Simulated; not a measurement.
# Zr4Cu4O4H4, r2SCAN: a self-consistent calculation at fixed positions

Program: an electronic-structure code (development build), plane waves with its own PAW datasets. The cell is a known structure type with other elements put in, at an estimated volume. It was generated, and needn't be a real material.

## Input

Lengths are in Å, energies in eV and positions fractional. Keys for the starting density, mixing and convergence are left out.

```yaml
crystal:
  lattice:
    - [5.55089887, 0.0, 0.0]
    - [0.0, 6.67657649, 0.0]
    - [-2.06748752, 0.0, 4.89443556]
  atoms:
    - { symbol: Zr, position: [0.3721, 0.38357, 0.7381] }
    - { symbol: Zr, position: [0.1279, 0.88357, 0.2619] }
    - { symbol: Zr, position: [0.6279, 0.61643, 0.2619] }
    - { symbol: Zr, position: [0.8721, 0.11643, 0.7381] }
    - { symbol: Cu, position: [0.25725, 0.1225, 0.99112] }
    - { symbol: Cu, position: [0.24275, 0.6225, 0.00888] }
    - { symbol: Cu, position: [0.74275, 0.8775, 0.00888] }
    - { symbol: Cu, position: [0.75725, 0.3775, 0.99112] }
    - { symbol: O, position: [0.1611, 0.36452, 0.1783] }
    - { symbol: O, position: [0.3389, 0.86452, 0.8217] }
    - { symbol: O, position: [0.8389, 0.63548, 0.8217] }
    - { symbol: O, position: [0.6611, 0.13548, 0.1783] }
    - { symbol: H, position: [0.208722, 0.370302, 0.383113] }
    - { symbol: H, position: [0.291278, 0.870302, 0.616887] }
    - { symbol: H, position: [0.791278, 0.629698, 0.616887] }
    - { symbol: H, position: [0.708722, 0.129698, 0.383113] }
kpoints:
  mp_grid: { grid: [4, 3, 4], shift: [0.5, 0.0, 0.0] }
magnetization:
  spin_polarized: false
scf:
  occupations: { method: cold, width: 0.0337 }
  lower_state_search: "off"
hamiltonian:
  pseudopotentials: { kind: paw }
  xc: r2scan
basis:
  ecutwfc: 500
```

## Result

- Free energy: -45618.4869 eV per cell, -2851.1554 eV per atom (its zero depends on the PAW datasets)
- Energy extrapolated to zero smearing: -45618.4868 eV per cell
- Valence electrons: 152
- k-points at the start of the run: 16
- Spin: not polarised

Electrons near each atom are the smooth valence density's integral over a sphere (radii in Å: Zr 1.40, Cu 1.40, O 0.95, H 0.66). The spheres may overlap, only waves up to 11 Å⁻¹ are summed, and the values aren't ionic charges.

| Atom | Electrons |
|---|---|
| Zr 1 | 10.75 |
| Zr 2 | 10.75 |
| Zr 3 | 10.75 |
| Zr 4 | 10.75 |
| Cu 5 | 19.71 |
| Cu 6 | 19.71 |
| Cu 7 | 19.71 |
| Cu 8 | 19.71 |
| O 9 | 5.81 |
| O 10 | 5.81 |
| O 11 | 5.81 |
| O 12 | 5.81 |
| H 13 | 1.04 |
| H 14 | 1.04 |
| H 15 | 1.04 |
| H 16 | 1.04 |

Long-wave Fourier components of the smooth valence density, as its integral over the cell times exp(-iG·r), in electrons:

| h k l | d, Å | Re | Im |
|---|---|---|---|
| 0 0 1 | 4.894 | 72.3 | 0.00 |
| 1 1 0 | 4.060 | 6.88 | 0.00 |
| 1 -1 0 | 4.060 | 6.88 | 0.00 |
| 0 1 1 | 3.947 | 8.48 | 0.00 |
| 0 1 -1 | 3.947 | -8.48 | 0.00 |
| 1 1 -1 | 3.744 | -3.45 | 0.00 |
| 1 -1 -1 | 3.744 | -3.45 | 0.00 |
| 0 2 0 | 3.338 | 2.08 | 0.00 |
| 1 2 0 | 2.795 | -24.5 | 0.00 |
| 1 -2 0 | 2.795 | 24.5 | 0.00 |
| 0 2 1 | 2.758 | 1.04 | 0.00 |
| 0 2 -1 | 2.758 | 1.04 | 0.00 |
| 2 0 -1 | 2.747 | -21.6 | 0.00 |
| 1 1 1 | 2.737 | -4.11 | 0.00 |

This state isn't known to be the ground state.
